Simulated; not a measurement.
# O8Cd4Ga2, PBE: a self-consistent calculation at fixed positions

Program: an electronic-structure code (development build), plane waves with its own PAW datasets. The cell is a known structure type with other elements put in, then strained and with its atoms displaced. It was generated, and needn't be a real material.

## Input

Lengths are in Å, energies in eV and positions fractional. Keys for the starting density, mixing and convergence are left out.

```yaml
crystal:
  lattice:
    - [5.228455, -0.000755, 0.006273]
    - [-0.001347, 9.341067, 0.005983]
    - [0.003611, 0.001932, 3.004837]
  atoms:
    - { symbol: O, position: [0.347095, 0.31879, 0.047451] }
    - { symbol: O, position: [0.633805, 0.677019, 0.016253] }
    - { symbol: O, position: [0.844349, 0.179148, 0.999568] }
    - { symbol: O, position: [0.112662, 0.804322, 0.014111] }
    - { symbol: Cd, position: [0.047397, 0.328278, 0.541874] }
    - { symbol: Cd, position: [0.955826, 0.678488, 0.526882] }
    - { symbol: Cd, position: [0.550846, 0.1843, 0.519708] }
    - { symbol: Cd, position: [0.45627, 0.820484, 0.561141] }
    - { symbol: Ga, position: [0.00473, 0.012487, 0.007862] }
    - { symbol: Ga, position: [0.477975, 0.507856, 0.01218] }
    - { symbol: O, position: [0.199106, 0.042892, 0.558461] }
    - { symbol: O, position: [0.802713, 0.950488, 0.46274] }
    - { symbol: O, position: [0.720275, 0.454777, 0.471027] }
    - { symbol: O, position: [0.314028, 0.54097, 0.498754] }
kpoints:
  mp_grid: { grid: [4, 2, 6], shift: [0.5, 0.5, 0.0] }
magnetization:
  spin_polarized: false
scf:
  occupations: { method: fermi_dirac }
  lower_state_search: "off"
hamiltonian:
  pseudopotentials: { kind: paw }
  xc: pbe
basis:
  ecutwfc: 420
```

## Result

- Free energy: -45114.1762 eV per cell, -3222.4412 eV per atom (its zero depends on the PAW datasets)
- Energy extrapolated to zero smearing: -45113.9934 eV per cell
- Valence electrons: 154
- k-points at the start of the run: 24
- Spin: not polarised

Electrons near each atom are the smooth valence density's integral over a sphere (radii in Å: O 0.95, Cd 1.40, Ga 1.40). The spheres may overlap, only waves up to 11 Å⁻¹ are summed, and the values aren't ionic charges.

| Atom | Electrons |
|---|---|
| O 1 | 5.74 |
| O 2 | 5.77 |
| O 3 | 5.79 |
| O 4 | 5.71 |
| Cd 5 | 19.03 |
| Cd 6 | 19.06 |
| Cd 7 | 18.99 |
| Cd 8 | 18.88 |
| Ga 9 | 14.22 |
| Ga 10 | 14.39 |
| O 11 | 5.80 |
| O 12 | 5.71 |
| O 13 | 5.68 |
| O 14 | 5.86 |

Long-wave Fourier components of the smooth valence density, as its integral over the cell times exp(-iG·r), in electrons:

| h k l | d, Å | Re | Im |
|---|---|---|---|
| 0 1 0 | 9.341 | -2.11 | 0.01 |
| 1 0 0 | 5.228 | 0.98 | -0.54 |
| 0 2 0 | 4.670 | -16.0 | -1.61 |
| 1 -1 0 | 4.563 | 5.66 | 2.51 |
| 1 1 0 | 4.562 | 5.76 | 1.66 |
| 1 -2 0 | 3.484 | -13.0 | -2.78 |
| 1 2 0 | 3.483 | 15.4 | -1.49 |
| 0 3 0 | 3.114 | 0.74 | -2.17 |
| 0 0 1 | 3.005 | -33.9 | 8.91 |
| 0 1 1 | 2.861 | -0.59 | 2.70 |
| 0 1 -1 | 2.859 | 2.98 | -2.07 |
| 1 -3 0 | 2.676 | 57.9 | 5.89 |
| 1 3 0 | 2.675 | 54.3 | -8.74 |
| 2 0 0 | 2.614 | 41.0 | 1.58 |

This state isn't known to be the ground state.
